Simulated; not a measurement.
# TaCr2S4, PBE: a self-consistent calculation at fixed positions

Program: an electronic-structure code (development build), plane waves with its own PAW datasets. The cell is a known structure type with other elements put in, at an estimated volume. It was generated, and needn't be a real material.

## Input

Lengths are in Å, energies in eV and positions fractional. Keys for the starting density, mixing and convergence are left out.

```yaml
crystal:
  lattice:
    - [0.0, 3.51695765, 0.0]
    - [6.10840045, 0.0, 0.0]
    - [-2.94923682, 1.75847933, -5.72694445]
  atoms:
    - { symbol: Ta, position: [0.5, 0.5, 0.0] }
    - { symbol: Cr, position: [0.242, 0.7673, 0.516], spin: 3, spin_axis: [-0.86899, 0.35398, 0.34577] }
    - { symbol: Cr, position: [0.758, 0.2327, 0.484], spin: 3, spin_axis: [-0.0143, 0.05978, 0.99811] }
    - { symbol: S, position: [0.87, 0.478, 0.26] }
    - { symbol: S, position: [0.13, 0.522, 0.74] }
    - { symbol: S, position: [0.381, 0.942, 0.238] }
    - { symbol: S, position: [0.619, 0.058, 0.762] }
kpoints:
  mp_grid: { grid: [5, 4, 3], shift: [0.0, 0.0, 0.0] }
magnetization:
  noncollinear: true
  spin_orbit: false
scf:
  occupations: { method: fermi_dirac }
hamiltonian:
  pseudopotentials: { kind: paw }
  xc: pbe
basis:
  ecutwfc: 420
```

## Result

- Free energy: -20300.7956 eV per cell, -2900.1137 eV per atom (its zero depends on the PAW datasets)
- Energy extrapolated to zero smearing: -20300.7371 eV per cell
- Valence electrons: 65
- k-points at the start of the run: 31
- Spin: spinor wavefunctions
- Total spin moment of the cell: about (-3.6, 1.7, 5.5) μB

Electrons near each atom are the smooth valence density's integral over a sphere (radii in Å: Ta 1.40, Cr 1.40, S 1.32). The spheres may overlap, only waves up to 11 Å⁻¹ are summed, and the values aren't ionic charges. The spin moments are the program's own, under a smooth weight round each atom that overlaps its neighbours', so an atom can show some of a neighbour's spin and they needn't add up to the total.

| Atom | Electrons | Spin moment (x, y, z), μB |
|---|---|---|
| Ta 1 | 11.39 | -0.12, 0.06, 0.18 |
| Cr 2 | 13.26 | -1.49, 0.70, 2.27 |
| Cr 3 | 13.26 | -1.49, 0.70, 2.27 |
| S 4 | 5.57 | -0.03, 0.01, 0.04 |
| S 5 | 5.57 | -0.03, 0.01, 0.04 |
| S 6 | 5.45 | -0.01, 0.00, 0.01 |
| S 7 | 5.45 | -0.01, 0.00, 0.01 |

Long-wave Fourier components of the smooth valence density, as its integral over the cell times exp(-iG·r), in electrons:

| h k l | d, Å | Re | Im |
|---|---|---|---|
| 0 0 1 | 5.727 | -13.8 | 0.00 |
| 0 1 0 | 5.431 | -8.01 | 0.00 |
| 0 1 -1 | 5.349 | -11.2 | 0.00 |
| 1 0 0 | 3.362 | -6.69 | 0.00 |
| 1 0 1 | 3.362 | -6.69 | 0.00 |
| 0 1 1 | 3.264 | -9.07 | 0.00 |
| 0 1 -2 | 3.211 | -8.78 | 0.00 |
| 0 2 -1 | 3.054 | 20.4 | 0.00 |
| 1 1 0 | 3.048 | 20.1 | 0.00 |
| 1 -1 1 | 3.048 | 20.1 | 0.00 |
| 0 0 2 | 2.864 | 14.3 | 0.00 |
| 0 2 0 | 2.715 | -3.95 | 0.00 |
| 1 1 1 | 2.701 | -18.7 | 0.00 |
| 1 -1 0 | 2.701 | -18.7 | 0.00 |

This state isn't known to be the ground state.
